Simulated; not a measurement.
# BaNbO3, PBE: a self-consistent calculation at fixed positions

Program: an electronic-structure code (development build), plane waves with its own PAW datasets. The cell is strained, with displaced atoms. It was generated, and needn't be a real material.

## Input

Lengths are in Å, energies in eV and positions fractional. Keys for the starting density, mixing and convergence are left out.

```yaml
crystal:
  lattice:
    - [3.927766, -0.03384, 0.024647]
    - [-0.03384, 3.959034, 0.086798]
    - [0.024647, 0.086798, 3.991262]
  atoms:
    - { symbol: Ba, position: [0.515045, 0.488815, 0.547551] }
    - { symbol: Nb, position: [0.993071, 0.02111, 0.939169] }
    - { symbol: O, position: [0.003841, 0.982488, 0.496144] }
    - { symbol: O, position: [0.478176, 0.03792, 0.037026] }
    - { symbol: O, position: [0.038225, 0.494059, 0.033512] }
kpoints:
  mp_grid: { grid: [5, 5, 5], shift: [0.0, 0.0, 0.5] }
magnetization:
  spin_polarized: false
scf:
  occupations: { method: fermi_dirac, width: 0.0104 }
  lower_state_search: "off"
hamiltonian:
  pseudopotentials: { kind: paw }
  xc: pbe
basis:
  ecutwfc: 420
```

## Result

- Free energy: -12208.7747 eV per cell, -2441.7549 eV per atom (its zero depends on the PAW datasets)
- Energy extrapolated to zero smearing: -12208.7741 eV per cell
- Valence electrons: 41
- k-points at the start of the run: 63
- Spin: not polarised

Electrons near each atom are the smooth valence density's integral over a sphere (radii in Å: Ba 1.40, Nb 1.40, O 0.95). The spheres may overlap, only waves up to 11 Å⁻¹ are summed, and the values aren't ionic charges.

| Atom | Electrons |
|---|---|
| Ba 1 | 7.55 |
| Nb 2 | 12.54 |
| O 3 | 5.86 |
| O 4 | 5.80 |
| O 5 | 5.79 |

Long-wave Fourier components of the smooth valence density, as the integral over the cell of the density times exp(-iG·r), in electrons:

| h k l | d, Å | Re | Im |
|---|---|---|---|
| 0 0 1 | 3.988 | 7.98 | 2.41 |
| 0 1 0 | 3.956 | 8.24 | -2.37 |
| 1 0 0 | 3.927 | 8.38 | -1.19 |
| 0 1 1 | 2.872 | 4.64 | -0.92 |
| 1 0 1 | 2.817 | 3.80 | 0.00 |
| 1 -1 0 | 2.812 | 5.24 | -0.38 |
| 1 0 -1 | 2.780 | 4.73 | -2.97 |
| 1 1 0 | 2.763 | 4.84 | 1.03 |
| 0 1 -1 | 2.749 | 3.84 | -3.45 |
| 1 -1 -1 | 2.322 | -7.32 | -2.54 |
| 1 1 1 | 2.315 | -7.48 | 4.27 |
| 1 -1 1 | 2.275 | -7.81 | 4.85 |
| 1 1 -1 | 2.230 | -7.94 | -3.25 |
| 0 0 2 | 1.994 | 12.0 | -0.36 |

This state isn't known to be the ground state.
